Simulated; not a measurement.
# KF3Pb, r2SCAN: a self-consistent calculation at fixed positions

Program: an electronic-structure code (development build), plane waves with its own PAW datasets. The cell is disordered. It was generated, and needn't be a real material.

## Input

Lengths are in Å, energies in eV and positions fractional. Keys for the starting density, mixing and convergence are left out.

```yaml
crystal:
  lattice:
    - [5.285232, -0.689211, 0.035238]
    - [0.074945, 4.399992, -0.486183]
    - [0.131583, -0.565286, 4.801414]
  atoms:
    - { symbol: K, position: [0.540436, 0.338167, 0.514474] }
    - { symbol: F, position: [0.0783, 0.332408, 0.214361] }
    - { symbol: F, position: [0.342524, 0.731869, 0.17674] }
    - { symbol: F, position: [0.840508, 0.524573, 0.043102] }
    - { symbol: Pb, position: [0.002074, 0.941518, 0.756736] }
kpoints:
  mp_grid: { grid: [4, 4, 4], shift: [0.5, 0.0, 0.0] }
magnetization:
  spin_polarized: false
scf:
  occupations: { method: fermi_dirac }
  lower_state_search: "off"
hamiltonian:
  pseudopotentials: { kind: paw }
  xc: r2scan
basis:
  ecutwfc: 500
```

## Result

- Free energy: -15891.6280 eV per cell, -3178.3256 eV per atom (its zero depends on the PAW datasets)
- Energy extrapolated to zero smearing: -15891.6260 eV per cell
- Valence electrons: 44
- k-points at the start of the run: 32
- Spin: not polarised

Electrons near each atom are the smooth valence density's integral over a sphere (radii in Å: K 1.40, F 0.96, Pb 1.40). The spheres may overlap, only waves up to 11 Å⁻¹ are summed, and the values aren't ionic charges.

| Atom | Electrons |
|---|---|
| K 1 | 7.80 |
| F 2 | 6.64 |
| F 3 | 6.62 |
| F 4 | 6.63 |
| Pb 5 | 11.63 |

Long-wave Fourier components of the smooth valence density, as its integral over the cell times exp(-iG·r), in electrons:

| h k l | d, Å | Re | Im |
|---|---|---|---|
| 1 0 0 | 5.295 | 9.68 | -1.52 |
| 0 0 1 | 4.711 | 4.39 | -3.32 |
| 0 1 0 | 4.291 | -4.48 | -0.15 |
| 0 1 -1 | 3.592 | -1.27 | -5.26 |
| 1 0 1 | 3.563 | 2.55 | 5.69 |
| 1 -1 0 | 3.518 | 2.56 | -4.34 |
| 1 0 -1 | 3.478 | 14.5 | -4.38 |
| 1 1 0 | 3.175 | 7.76 | -3.63 |
| 1 -1 1 | 3.130 | 5.37 | 14.7 |
| 0 1 1 | 2.872 | -4.95 | 17.2 |
| 1 1 -1 | 2.836 | 3.30 | -16.8 |
| 2 0 0 | 2.647 | 9.10 | 2.75 |
| 1 -1 -1 | 2.585 | -14.1 | -7.95 |
| 1 1 1 | 2.468 | -12.7 | -0.93 |

This state isn't known to be the ground state.
